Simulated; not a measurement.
# Se2Lu2F2, a composed functional: a self-consistent calculation at fixed positions

Program: an electronic-structure code (development build), plane waves with its own PAW datasets. The cell is a known structure type with other elements put in, at an estimated volume. It was generated, and needn't be a real material.

## Input

Lengths are in Å, energies in eV and positions fractional. Keys for the starting density, mixing and convergence are left out.

```yaml
crystal:
  lattice:
    - [4.041359, 0.0, 0.0]
    - [-2.02068, 3.499925, 0.0]
    - [-2.02068, 1.166642, 8.347564]
  atoms:
    - { symbol: Se, position: [0.3911, 0.6089, 0.1733] }
    - { symbol: Se, position: [0.6089, 0.3911, 0.8267] }
    - { symbol: Lu, position: [0.5, 0.5, 0.5] }
    - { symbol: F, position: [0.1673, 0.8327, 0.5019] }
    - { symbol: F, position: [0.8327, 0.1673, 0.4981] }
    - { symbol: Lu, position: [0.0, 0.0, 0.0] }
kpoints:
  mp_grid: { grid: [5, 5, 2], shift: [0.5, 0.5, 0.5] }
magnetization:
  spin_polarized: false
scf:
  occupations: { method: fermi_dirac }
  lower_state_search: "off"
hamiltonian:
  pseudopotentials: { kind: paw }
  xc: { exchange: r2scan, correlation: pbe }
basis:
  ecutwfc: 500
```

## Result

- Free energy: -42070.7161 eV per cell, -7011.7860 eV per atom (its zero depends on the PAW datasets)
- Energy extrapolated to zero smearing: -42070.7161 eV per cell
- Valence electrons: 96
- k-points at the start of the run: 15
- Spin: not polarised

Electrons near each atom are the smooth valence density's integral over a sphere (radii in Å: Se 1.40, Lu 1.40, F 0.96). The spheres may overlap, only waves up to 11 Å⁻¹ are summed, and the values aren't ionic charges.

| Atom | Electrons |
|---|---|
| Se 1 | 15.32 |
| Se 2 | 15.32 |
| Lu 3 | 22.74 |
| F 4 | 6.79 |
| F 5 | 6.79 |
| Lu 6 | 22.85 |

Long-wave Fourier components of the smooth valence density, as its integral over the cell times exp(-iG·r), in electrons:

| h k l | d, Å | Re | Im |
|---|---|---|---|
| 0 0 1 | 8.348 | 0.46 | 0.00 |
| 0 0 2 | 4.174 | 37.5 | 0.00 |
| 0 1 0 | 3.466 | -12.7 | 0.00 |
| 1 0 0 | 3.466 | -12.7 | 0.00 |
| 1 -1 -1 | 3.466 | -12.7 | 0.00 |
| 1 -1 0 | 3.371 | 35.3 | 0.00 |
| 0 1 1 | 3.371 | 35.3 | 0.00 |
| 1 0 -1 | 3.371 | 35.3 | 0.00 |
| 0 1 -1 | 3.055 | 8.83 | 0.00 |
| 1 0 1 | 3.055 | 8.83 | 0.00 |
| 1 -1 -2 | 3.055 | 8.83 | 0.00 |
| 0 1 2 | 2.869 | 26.0 | 0.00 |
| 1 -1 1 | 2.869 | 26.0 | 0.00 |
| 1 0 -2 | 2.869 | 26.0 | 0.00 |

This state isn't known to be the ground state.
